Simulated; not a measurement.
# Fe2Rh4O8, PBE: a self-consistent calculation at fixed positions

Program: an electronic-structure code (development build), plane waves with its own PAW datasets. The cell is a known structure type with other elements put in, at an estimated volume. It was generated, and needn't be a real material.

## Input

Lengths are in Å, energies in eV and positions fractional. Keys for the starting density, mixing and convergence are left out.

```yaml
crystal:
  lattice:
    - [0.0, 4.13396754, 4.13396754]
    - [4.13396754, 0.0, 4.13396754]
    - [4.13396754, 4.13396754, 0.0]
  atoms:
    - { symbol: Fe, position: [0.0, 0.0, 0.0], spin: 4.0 }
    - { symbol: Fe, position: [0.25, 0.25, 0.25], spin: -4.0 }
    - { symbol: Rh, position: [0.625, 0.625, 0.625], spin: 1.0 }
    - { symbol: Rh, position: [0.125, 0.625, 0.625], spin: -1.0 }
    - { symbol: Rh, position: [0.625, 0.625, 0.125], spin: 1.0 }
    - { symbol: Rh, position: [0.625, 0.125, 0.625], spin: -1.0 }
    - { symbol: O, position: [0.3912, 0.3912, 0.3912] }
    - { symbol: O, position: [0.4236, 0.8588, 0.8588] }
    - { symbol: O, position: [0.3912, 0.3912, 0.8264] }
    - { symbol: O, position: [0.8588, 0.4236, 0.8588] }
    - { symbol: O, position: [0.8264, 0.3912, 0.3912] }
    - { symbol: O, position: [0.8588, 0.8588, 0.8588] }
    - { symbol: O, position: [0.3912, 0.8264, 0.3912] }
    - { symbol: O, position: [0.8588, 0.8588, 0.4236] }
kpoints:
  mp_grid: { grid: [4, 4, 4], shift: [0.0, 0.0, 0.0] }
magnetization:
  spin_polarized: true
scf:
  occupations: { method: fermi_dirac }
hamiltonian:
  pseudopotentials: { kind: paw }
  xc: pbe
basis:
  ecutwfc: 420
```

## Result

- Free energy: -39099.8777 eV per cell, -2792.8484 eV per atom (its zero depends on the PAW datasets)
- Energy extrapolated to zero smearing: -39099.7393 eV per cell
- Valence electrons: 148
- k-points at the start of the run: 18
- Spin: collinear
- Total spin moment of the cell: about 0.0 μB

Electrons near each atom are the smooth valence density's integral over a sphere (radii in Å: Fe 1.40, Rh 1.40, O 0.95). The spheres may overlap, only waves up to 11 Å⁻¹ are summed, and the values aren't ionic charges. The spin moments are the program's own, from other spheres that don't overlap.

| Atom | Electrons | Spin moment, μB |
|---|---|---|
| Fe 1 | 15.59 | 3.03 |
| Fe 2 | 15.59 | -3.03 |
| Rh 3 | 17.49 | 0.00 |
| Rh 4 | 17.49 | 0.00 |
| Rh 5 | 17.49 | 0.00 |
| Rh 6 | 17.49 | 0.00 |
| O 7 | 5.85 | -0.05 |
| O 8 | 5.85 | 0.05 |
| O 9 | 5.85 | -0.05 |
| O 10 | 5.85 | 0.05 |
| O 11 | 5.85 | -0.05 |
| O 12 | 5.85 | 0.05 |
| O 13 | 5.85 | -0.05 |
| O 14 | 5.85 | 0.05 |

Long-wave Fourier components of the smooth valence density, as its integral over the cell times exp(-iG·r), in electrons:

| h k l | d, Å | Re | Im |
|---|---|---|---|
| 0 0 1 | 4.774 | -10.5 | 10.5 |
| 0 1 0 | 4.774 | -10.5 | 10.5 |
| 1 0 0 | 4.774 | -10.5 | 10.5 |
| 1 1 1 | 4.774 | -10.5 | -10.5 |
| 0 1 -1 | 2.923 | 23.7 | 0.00 |
| 1 0 -1 | 2.923 | 23.7 | 0.00 |
| 1 1 2 | 2.923 | 23.7 | 0.00 |
| 1 -1 0 | 2.923 | 23.7 | 0.00 |
| 1 2 1 | 2.923 | 23.7 | 0.00 |
| 2 1 1 | 2.923 | 23.7 | 0.00 |
| 0 1 2 | 2.493 | 21.7 | 21.7 |
| 0 2 1 | 2.493 | 21.7 | 21.7 |
| 1 0 2 | 2.493 | 21.7 | 21.7 |
| 1 1 -1 | 2.493 | 21.7 | -21.7 |

This state isn't known to be the ground state.
